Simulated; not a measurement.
# S4GeHgCu2, r2SCAN: a self-consistent calculation at fixed positions

Program: an electronic-structure code (development build), plane waves with its own PAW datasets. The cell is strained, with displaced atoms. It was generated, and needn't be a real material.

## Input

Lengths are in Å, energies in eV and positions fractional. Keys for the starting density, mixing and convergence are left out.

```yaml
crystal:
  lattice:
    - [-0.025901, 5.665317, -0.025634]
    - [5.682517, -0.025901, 0.020782]
    - [2.808345, 2.844332, -5.412088]
  atoms:
    - { symbol: S, position: [0.433113, 0.428885, 0.712944] }
    - { symbol: S, position: [0.623653, 0.128984, 0.276871] }
    - { symbol: S, position: [0.833948, 0.857554, 0.72064] }
    - { symbol: S, position: [0.187516, 0.576334, 0.247298] }
    - { symbol: Ge, position: [0.529207, 0.482247, 0.972787] }
    - { symbol: Hg, position: [0.060062, 0.023498, 0.973959] }
    - { symbol: Cu, position: [0.748824, 0.292948, 0.506057] }
    - { symbol: Cu, position: [0.221629, 0.777907, 0.482766] }
kpoints:
  mp_grid: { grid: [4, 4, 4], shift: [0.5, 0.0, 0.0] }
magnetization:
  spin_polarized: true
scf:
  occupations: { method: cold, width: 0.1292 }
hamiltonian:
  pseudopotentials: { kind: paw }
  xc: r2scan
basis:
  ecutwfc: 500
```

## Result

- Free energy: -35018.4726 eV per cell, -4377.3091 eV per atom (its zero depends on the PAW datasets)
- Energy extrapolated to zero smearing: -35018.4726 eV per cell
- Valence electrons: 96
- k-points at the start of the run: 32
- Spin: collinear, with every site's spin moment under 0.01 μB

Electrons near each atom are the smooth valence density's integral over a sphere (radii in Å: S 1.32, Ge 1.40, Hg 1.40, Cu 1.40). The spheres may overlap, only waves up to 11 Å⁻¹ are summed, and the values aren't ionic charges.

| Atom | Electrons |
|---|---|
| S 1 | 5.55 |
| S 2 | 5.25 |
| S 3 | 5.40 |
| S 4 | 5.35 |
| Ge 5 | 13.21 |
| Hg 6 | 18.47 |
| Cu 7 | 18.66 |
| Cu 8 | 18.45 |

Long-wave Fourier components of the smooth valence density, as the integral over the cell of the density times exp(-iG·r), in electrons:

| h k l | d, Å | Re | Im |
|---|---|---|---|
| 0 0 1 | 5.409 | -8.46 | 3.42 |
| 0 1 0 | 5.046 | 0.99 | -2.96 |
| 1 0 1 | 5.037 | -2.94 | -5.24 |
| 0 1 1 | 5.016 | 6.39 | -3.61 |
| 1 0 0 | 5.000 | 3.40 | -2.61 |
| 1 -1 0 | 4.030 | -4.79 | -13.9 |
| 1 1 1 | 3.994 | -5.70 | -2.49 |
| 1 -1 1 | 3.250 | 52.0 | 19.2 |
| 1 1 2 | 3.215 | 51.3 | -12.3 |
| 1 -1 -1 | 3.214 | 47.6 | -11.9 |
| 1 1 0 | 3.211 | 51.8 | -0.42 |
| 0 1 -1 | 3.055 | 3.26 | -2.77 |
| 1 0 2 | 3.055 | 11.2 | -1.63 |
| 0 1 2 | 3.035 | 0.37 | -0.26 |

This state isn't known to be the ground state.
